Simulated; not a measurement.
# As2Cs2H4O8, r2SCAN: a self-consistent calculation at fixed positions

Program: an electronic-structure code (development build), plane waves with its own PAW datasets. The cell is strained, with displaced atoms. It was generated, and needn't be a real material.

## Input

Lengths are in Å, energies in eV and positions fractional. Keys for the starting density, mixing and convergence are left out.

```yaml
crystal:
  lattice:
    - [0.02189, 5.714507, 4.096842]
    - [0.085608, -5.777161, 4.185234]
    - [5.83548, -0.001717, -4.062388]
  atoms:
    - { symbol: As, position: [0.987734, 0.996065, 0.998433] }
    - { symbol: As, position: [0.728866, 0.239867, 0.488531] }
    - { symbol: Cs, position: [0.495125, 0.483128, 0.989851] }
    - { symbol: Cs, position: [0.228466, 0.717046, 0.488744] }
    - { symbol: H, position: [0.008242, 0.64836, 0.910334] }
    - { symbol: H, position: [0.705455, 0.082778, 0.064822] }
    - { symbol: H, position: [0.837388, 0.99572, 0.597001] }
    - { symbol: H, position: [0.411825, 0.263624, 0.427661] }
    - { symbol: O, position: [0.215124, 0.283469, 0.246207] }
    - { symbol: O, position: [0.035075, 0.983918, 0.752894] }
    - { symbol: O, position: [0.742225, 0.296261, 0.276145] }
    - { symbol: O, position: [0.034464, 0.490461, 0.745105] }
    - { symbol: O, position: [0.010914, 0.787072, 0.046844] }
    - { symbol: O, position: [0.718175, 0.976358, 0.943479] }
    - { symbol: O, position: [0.720332, 0.989215, 0.449316] }
    - { symbol: O, position: [0.541131, 0.269252, 0.558844] }
kpoints:
  mp_grid: { grid: [3, 3, 3], shift: [0.5, 0.5, 0.5] }
magnetization:
  spin_polarized: false
scf:
  occupations: { method: gaussian, width: 0.0661 }
  lower_state_search: "off"
hamiltonian:
  pseudopotentials: { kind: paw }
  xc: r2scan
basis:
  ecutwfc: 500
```

## Result

- Free energy: -25713.0103 eV per cell, -1607.0631 eV per atom (its zero depends on the PAW datasets)
- Energy extrapolated to zero smearing: -25713.0103 eV per cell
- Valence electrons: 100
- k-points at the start of the run: 14
- Spin: not polarised

Electrons near each atom are the smooth valence density's integral over a sphere (radii in Å: As 1.40, Cs 1.40, H 0.66, O 0.95). The spheres may overlap, only waves up to 11 Å⁻¹ are summed, and the values aren't ionic charges.

| Atom | Electrons |
|---|---|
| As 1 | 15.60 |
| As 2 | 16.36 |
| Cs 3 | 6.68 |
| Cs 4 | 6.68 |
| H 5 | 0.76 |
| H 6 | 0.97 |
| H 7 | 0.83 |
| H 8 | 0.87 |
| O 9 | 5.58 |
| O 10 | 5.61 |
| O 11 | 5.73 |
| O 12 | 5.57 |
| O 13 | 5.88 |
| O 14 | 5.91 |
| O 15 | 5.90 |
| O 16 | 6.02 |

Long-wave Fourier components of the smooth valence density, as its integral over the cell times exp(-iG·r), in electrons:

| h k l | d, Å | Re | Im |
|---|---|---|---|
| 0 1 0 | 5.938 | 15.8 | -17.2 |
| 0 0 1 | 5.888 | -0.73 | 0.07 |
| 1 0 0 | 5.841 | 16.2 | 17.8 |
| 0 1 -1 | 5.797 | 18.0 | 16.6 |
| 1 0 -1 | 5.767 | 16.4 | -15.3 |
| 1 -1 0 | 5.745 | -1.24 | 0.10 |
| 1 1 -1 | 4.140 | 0.61 | -1.32 |
| 1 -1 -1 | 4.134 | 33.5 | -0.35 |
| 1 -1 1 | 4.090 | 34.8 | 1.94 |
| 0 1 1 | 3.437 | 0.77 | 19.1 |
| 1 1 0 | 3.429 | 28.0 | 24.2 |
| 1 0 1 | 3.405 | 18.8 | -1.84 |
| 0 2 -1 | 3.383 | 25.5 | -15.0 |
| 1 -2 0 | 3.371 | 17.4 | -0.31 |

This state isn't known to be the ground state.
